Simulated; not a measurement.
# Pd4Th4, a composed functional: a self-consistent calculation at fixed positions

Program: an electronic-structure code (development build), plane waves with its own PAW datasets. The cell is strained, with displaced atoms. It was generated, and needn't be a real material.

## Input

Lengths are in Å, energies in eV and positions fractional. Keys for the starting density, mixing and convergence are left out.

```yaml
crystal:
  lattice:
    - [7.151548, 0.176829, -0.02121]
    - [0.111503, 4.638572, 0.02855]
    - [-0.017134, 0.036576, 5.839898]
  atoms:
    - { symbol: Pd, position: [0.020271, 0.262007, 0.630061] }
    - { symbol: Pd, position: [0.462932, 0.747587, 0.145519] }
    - { symbol: Pd, position: [0.492238, 0.237898, 0.824258] }
    - { symbol: Pd, position: [0.985154, 0.709314, 0.39322] }
    - { symbol: Th, position: [0.151238, 0.250819, 0.083324] }
    - { symbol: Th, position: [0.329131, 0.735848, 0.643944] }
    - { symbol: Th, position: [0.706763, 0.271679, 0.354848] }
    - { symbol: Th, position: [0.811142, 0.770776, 0.861057] }
kpoints:
  mp_grid: { grid: [2, 3, 2], shift: [0, 0, 0] }
magnetization:
  spin_polarized: false
scf:
  occupations: { method: fermi_dirac }
hamiltonian:
  pseudopotentials: { kind: paw }
  xc: { exchange: pbe, correlation: pbe, exx: { coeff: 0.213 } }
basis:
  ecutwfc: 420
```

## Result

The hybrid ran on the mesh above. Its free energy and density were then corrected to a 3×4×3 mesh, by adding the change that a PBE run showed between the two meshes.

- Free energy: -80833.2742 eV per cell, -10104.1593 eV per atom (its zero depends on the PAW datasets)
- Valence electrons: 120
- k-points at the start of the run: 8
- Spin: not polarised

Electrons near each atom are the smooth valence density's integral over a sphere (radii in Å: Pd 1.40, Th 1.40). The spheres may overlap, only waves up to 11 Å⁻¹ are summed, and the values aren't ionic charges.

| Atom | Electrons |
|---|---|
| Pd 1 | 17.65 |
| Pd 2 | 17.41 |
| Pd 3 | 17.55 |
| Pd 4 | 17.58 |
| Th 5 | 8.53 |
| Th 6 | 8.56 |
| Th 7 | 8.51 |
| Th 8 | 8.49 |

Long-wave Fourier components of the smooth valence density, as the integral over the cell of the density times exp(-iG·r), in electrons:

| h k l | d, Å | Re | Im |
|---|---|---|---|
| 1 0 0 | 7.145 | 2.31 | -3.30 |
| 0 0 1 | 5.840 | -4.06 | 5.59 |
| 0 1 0 | 4.634 | -4.71 | -0.39 |
| 1 0 -1 | 4.536 | -31.1 | -1.88 |
| 1 0 1 | 4.508 | -26.0 | -4.70 |
| 1 1 0 | 3.978 | -4.52 | -2.35 |
| 1 -1 0 | 3.804 | -4.73 | 2.64 |
| 0 1 1 | 3.652 | 30.1 | 3.06 |
| 0 1 -1 | 3.608 | -20.5 | -3.28 |
| 2 0 0 | 3.573 | 38.2 | 6.78 |
| 1 1 1 | 3.299 | -10.2 | -7.17 |
| 1 1 -1 | 3.276 | 1.00 | 1.61 |
| 1 -1 -1 | 3.208 | 6.66 | -1.24 |
| 1 -1 1 | 3.168 | 12.3 | 9.05 |

This state isn't known to be the ground state.
